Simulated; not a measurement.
# Na6Co2O6, PBE +U: a self-consistent calculation at fixed positions

Program: an electronic-structure code (development build), plane waves with its own PAW datasets. The cell is strained, with displaced atoms. It was generated, and needn't be a real material.

## Input

Lengths are in Å, energies in eV and positions fractional. Keys for the starting density, mixing and convergence are left out.

```yaml
crystal:
  lattice:
    - [5.688319, -0.012967, -0.003986]
    - [0.472295, 5.884498, 0.009404]
    - [0.069103, 2.749526, 5.692824]
  atoms:
    - { symbol: Na, position: [0.432073, 0.233433, 0.719678] }
    - { symbol: Na, position: [0.549614, 0.755253, 0.273927] }
    - { symbol: Co, position: [0.353967, 0.172899, 0.324767], spin: 3.0 }
    - { symbol: Co, position: [0.637136, 0.784885, 0.687156], spin: -3.0 }
    - { symbol: Na, position: [0.833991, 0.225861, 0.01548] }
    - { symbol: Na, position: [0.161947, 0.775619, 0.936102] }
    - { symbol: O, position: [0.30423, 0.952904, 0.610345] }
    - { symbol: O, position: [0.687515, 0.062331, 0.354444] }
    - { symbol: O, position: [0.276082, 0.427506, 0.358536] }
    - { symbol: O, position: [0.740229, 0.536883, 0.680177] }
    - { symbol: O, position: [0.226132, 0.024386, 0.142096] }
    - { symbol: O, position: [0.773515, 0.881893, 0.914737] }
    - { symbol: Na, position: [0.099481, 0.749329, 0.467789] }
    - { symbol: Na, position: [0.951971, 0.204092, 0.55443] }
kpoints:
  mp_grid: { grid: [3, 4, 3], shift: [0.5, 0.0, 0.5] }
magnetization:
  spin_polarized: true
scf:
  occupations: { method: methfessel_paxton, width: 0.2887 }
hamiltonian:
  pseudopotentials: { kind: paw }
  xc: pbe
  hubbard:
    sites: [{ species: Co, l: d, u_eff: 6.44 }]
    projectors: all-electron-ortho-atomic
basis:
  ecutwfc: 420
```

## Result

- Free energy: -22569.5224 eV per cell, -1612.1087 eV per atom (its zero depends on the PAW datasets)
- Energy extrapolated to zero smearing: -22569.5224 eV per cell
- Valence electrons: 124
- k-points at the start of the run: 19
- Spin: collinear
- Total spin moment of the cell: about 0.0 μB

Electrons near each atom are the smooth valence density's integral over a sphere (radii in Å: Na 1.40, Co 1.39, O 0.95). The spheres may overlap, only waves up to 11 Å⁻¹ are summed, and the values aren't ionic charges. The spin moments are the program's own, from other spheres that don't overlap.

| Atom | Electrons | Spin moment, μB |
|---|---|---|
| Na 1 | 8.49 | 0.00 |
| Na 2 | 8.52 | 0.00 |
| Co 3 | 18.26 | 2.55 |
| Co 4 | 17.86 | -2.44 |
| Na 5 | 8.57 | -0.01 |
| Na 6 | 8.59 | 0.00 |
| O 7 | 5.83 | 0.04 |
| O 8 | 5.67 | -0.01 |
| O 9 | 5.81 | 0.24 |
| O 10 | 5.89 | -0.28 |
| O 11 | 5.64 | 0.19 |
| O 12 | 5.58 | -0.24 |
| Na 13 | 8.54 | 0.00 |
| Na 14 | 8.43 | 0.00 |

Long-wave Fourier components of the smooth valence density, as its integral over the cell times exp(-iG·r), in electrons:

| h k l | d, Å | Re | Im |
|---|---|---|---|
| 0 0 1 | 5.688 | -20.8 | 2.01 |
| 1 0 0 | 5.669 | -15.3 | -3.61 |
| 0 1 0 | 5.295 | 26.1 | 3.04 |
| 0 1 1 | 5.158 | -16.9 | -2.11 |
| 1 0 -1 | 4.072 | 30.4 | 4.62 |
| 1 1 0 | 4.038 | -15.7 | -5.86 |
| 1 0 1 | 3.962 | -12.5 | 9.47 |
| 1 1 1 | 3.924 | 22.5 | 2.24 |
| 1 -1 0 | 3.721 | 5.99 | -3.08 |
| 1 -1 -1 | 3.715 | -5.46 | -1.93 |
| 0 1 -1 | 3.235 | 15.9 | 7.33 |
| 0 1 2 | 3.142 | 3.90 | -1.38 |
| 0 2 1 | 2.941 | -10.7 | -0.29 |
| 1 1 -1 | 2.893 | 8.56 | 0.26 |

This state isn't known to be the ground state.
